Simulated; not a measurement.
# Cl8Tl2RhHg2, a composed functional +U: a self-consistent calculation at fixed positions

Program: an electronic-structure code (development build), plane waves with its own PAW datasets. The cell is a known structure type with other elements put in, at an estimated volume. It was generated, and needn't be a real material.

## Input

Lengths are in Å, energies in eV and positions fractional. Keys for the starting density, mixing and convergence are left out.

```yaml
crystal:
  lattice:
    - [5.678222, 3.363539, 0.0]
    - [5.678222, -3.363539, 0.0]
    - [3.225948, 0.0, -9.201559]
  atoms:
    - { symbol: Cl, position: [0.9177, 0.9177, 0.695] }
    - { symbol: Cl, position: [0.0823, 0.0823, 0.305] }
    - { symbol: Tl, position: [0.3982, 0.3982, 0.8356] }
    - { symbol: Tl, position: [0.6018, 0.6018, 0.1644] }
    - { symbol: Rh, position: [0.0, 0.0, 0.0] }
    - { symbol: Cl, position: [0.3494, 0.3494, 0.494] }
    - { symbol: Cl, position: [0.6506, 0.6506, 0.506] }
    - { symbol: Hg, position: [0.134, 0.134, 0.5993] }
    - { symbol: Hg, position: [0.866, 0.866, 0.4007] }
    - { symbol: Cl, position: [0.8965, 0.3759, 0.8711] }
    - { symbol: Cl, position: [0.6241, 0.1035, 0.1289] }
    - { symbol: Cl, position: [0.1035, 0.6241, 0.1289] }
    - { symbol: Cl, position: [0.3759, 0.8965, 0.8711] }
kpoints:
  mp_grid: { grid: [3, 3, 2], shift: [0.0, 0.0, 0.5] }
magnetization:
  spin_polarized: false
scf:
  occupations: { method: methfessel_paxton, width: 0.0228 }
  lower_state_search: "off"
hamiltonian:
  pseudopotentials: { kind: paw }
  xc: { exchange: r2scan, correlation: pbe }
  hubbard:
    projectors: all-electron-ortho-atomic
    sites: [{ species: Rh, l: d, u_eff: 1.64 }]
basis:
  ecutwfc: 500
```

## Result

- Free energy: -65659.4083 eV per cell, -5050.7237 eV per atom (its zero depends on the PAW datasets)
- Energy extrapolated to zero smearing: -65659.4078 eV per cell
- Valence electrons: 139
- k-points at the start of the run: 6
- Spin: not polarised

Electrons near each atom are the smooth valence density's integral over a sphere (radii in Å: Cl 1.28, Tl 1.40, Rh 1.40, Hg 1.40). The spheres may overlap, only waves up to 11 Å⁻¹ are summed, and the values aren't ionic charges.

| Atom | Electrons |
|---|---|
| Cl 1 | 6.24 |
| Cl 2 | 6.24 |
| Tl 3 | 11.10 |
| Tl 4 | 11.10 |
| Rh 5 | 16.26 |
| Cl 6 | 6.25 |
| Cl 7 | 6.25 |
| Hg 8 | 18.54 |
| Hg 9 | 18.54 |
| Cl 10 | 6.30 |
| Cl 11 | 6.30 |
| Cl 12 | 6.30 |
| Cl 13 | 6.30 |

Eigenvalues of the Hubbard occupation matrices (for one spin):

- Rh 5 4d: 0.42 0.57 0.99 0.99 0.99

Long-wave Fourier components of the smooth valence density, as its integral over the cell times exp(-iG·r), in electrons:

| h k l | d, Å | Re | Im |
|---|---|---|---|
| 0 0 1 | 9.202 | -1.64 | 0.00 |
| 0 1 0 | 5.698 | 24.9 | 0.00 |
| 1 0 0 | 5.698 | 24.9 | 0.00 |
| 1 1 1 | 5.487 | 30.4 | 0.00 |
| 1 1 0 | 5.359 | 15.5 | 0.00 |
| 0 1 1 | 5.277 | 12.1 | 0.00 |
| 1 0 1 | 5.277 | 12.1 | 0.00 |
| 0 0 2 | 4.601 | 16.0 | 0.00 |
| 0 1 -1 | 4.503 | -26.9 | 0.00 |
| 1 0 -1 | 4.503 | -26.9 | 0.00 |
| 1 1 2 | 4.255 | -17.2 | 0.00 |
| 1 1 -1 | 4.080 | 8.46 | 0.00 |
| 0 1 2 | 3.934 | 6.47 | 0.00 |
| 1 0 2 | 3.934 | 6.47 | 0.00 |

This state isn't known to be the ground state.
